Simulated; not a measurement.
# Cs2AgAuCl6, r2SCAN with spin-orbit coupling: a self-consistent calculation at fixed positions

Program: an electronic-structure code (development build), plane waves with its own PAW datasets. The cell is strained, with displaced atoms. It was generated, and needn't be a real material.

## Input

Lengths are in Å, energies in eV and positions fractional. Keys for the starting density, mixing and convergence are left out.

```yaml
crystal:
  lattice:
    - [0.050032, 5.497009, 5.282554]
    - [5.331979, 0.053054, 5.279533]
    - [5.154724, 5.316733, 0.230309]
  atoms:
    - { symbol: Cs, position: [0.251973, 0.249628, 0.242801] }
    - { symbol: Cs, position: [0.754074, 0.742429, 0.753819] }
    - { symbol: Ag, position: [0.49848, 0.507299, 0.488814] }
    - { symbol: Au, position: [0.99677, 0.007919, 0.992844] }
    - { symbol: Cl, position: [0.758706, 0.241831, 0.238564] }
    - { symbol: Cl, position: [0.229435, 0.76103, 0.247635] }
    - { symbol: Cl, position: [0.231069, 0.769858, 0.756224] }
    - { symbol: Cl, position: [0.745053, 0.241429, 0.774743] }
    - { symbol: Cl, position: [0.239391, 0.24704, 0.751905] }
    - { symbol: Cl, position: [0.752786, 0.760546, 0.24063] }
kpoints:
  mp_grid: { grid: [3, 3, 3], shift: [0.5, 0.5, 0.5] }
magnetization:
  noncollinear: true
  spin_orbit: true
scf:
  occupations: { method: gaussian, width: 0.0114 }
hamiltonian:
  pseudopotentials: { kind: paw_fr }
  xc: r2scan
basis:
  ecutwfc: 500
```

## Result

- Free energy: -38592.4908 eV per cell, -3859.2491 eV per atom (its zero depends on the PAW datasets)
- Energy extrapolated to zero smearing: -38592.4906 eV per cell
- Valence electrons: 98
- k-points at the start of the run: 14
- Spin: spinor wavefunctions, with every site's spin moment under 0.01 μB

Electrons near each atom are the smooth valence density's integral over a sphere (radii in Å: Cs 1.40, Ag 1.40, Au 1.40, Cl 1.28). The spheres may overlap, only waves up to 11 Å⁻¹ are summed, and the values aren't ionic charges.

| Atom | Electrons |
|---|---|
| Cs 1 | 6.67 |
| Cs 2 | 6.67 |
| Ag 3 | 17.80 |
| Au 4 | 17.67 |
| Cl 5 | 6.20 |
| Cl 6 | 6.18 |
| Cl 7 | 6.20 |
| Cl 8 | 6.19 |
| Cl 9 | 6.21 |
| Cl 10 | 6.20 |

Long-wave Fourier components of the smooth valence density, as the integral over the cell of the density times exp(-iG·r), in electrons:

| h k l | d, Å | Re | Im |
|---|---|---|---|
| 1 1 1 | 6.194 | 1.57 | -0.30 |
| 0 1 0 | 6.111 | 1.65 | -0.10 |
| 1 0 0 | 6.107 | 1.86 | 0.27 |
| 0 0 1 | 5.838 | 2.16 | -0.49 |
| 1 0 1 | 5.375 | 31.5 | 3.44 |
| 0 1 1 | 5.213 | 31.4 | -0.76 |
| 1 1 0 | 5.158 | 31.2 | -0.38 |
| 2 1 1 | 3.808 | 27.8 | 0.30 |
| 1 -1 0 | 3.791 | 27.8 | 0.39 |
| 1 2 1 | 3.751 | 27.5 | -0.11 |
| 1 1 2 | 3.696 | 27.2 | 3.31 |
| 0 1 -1 | 3.641 | 26.8 | -3.39 |
| 1 0 -1 | 3.588 | 26.6 | -0.28 |
| 2 0 1 | 3.270 | -1.37 | -0.15 |

This state isn't known to be the ground state.
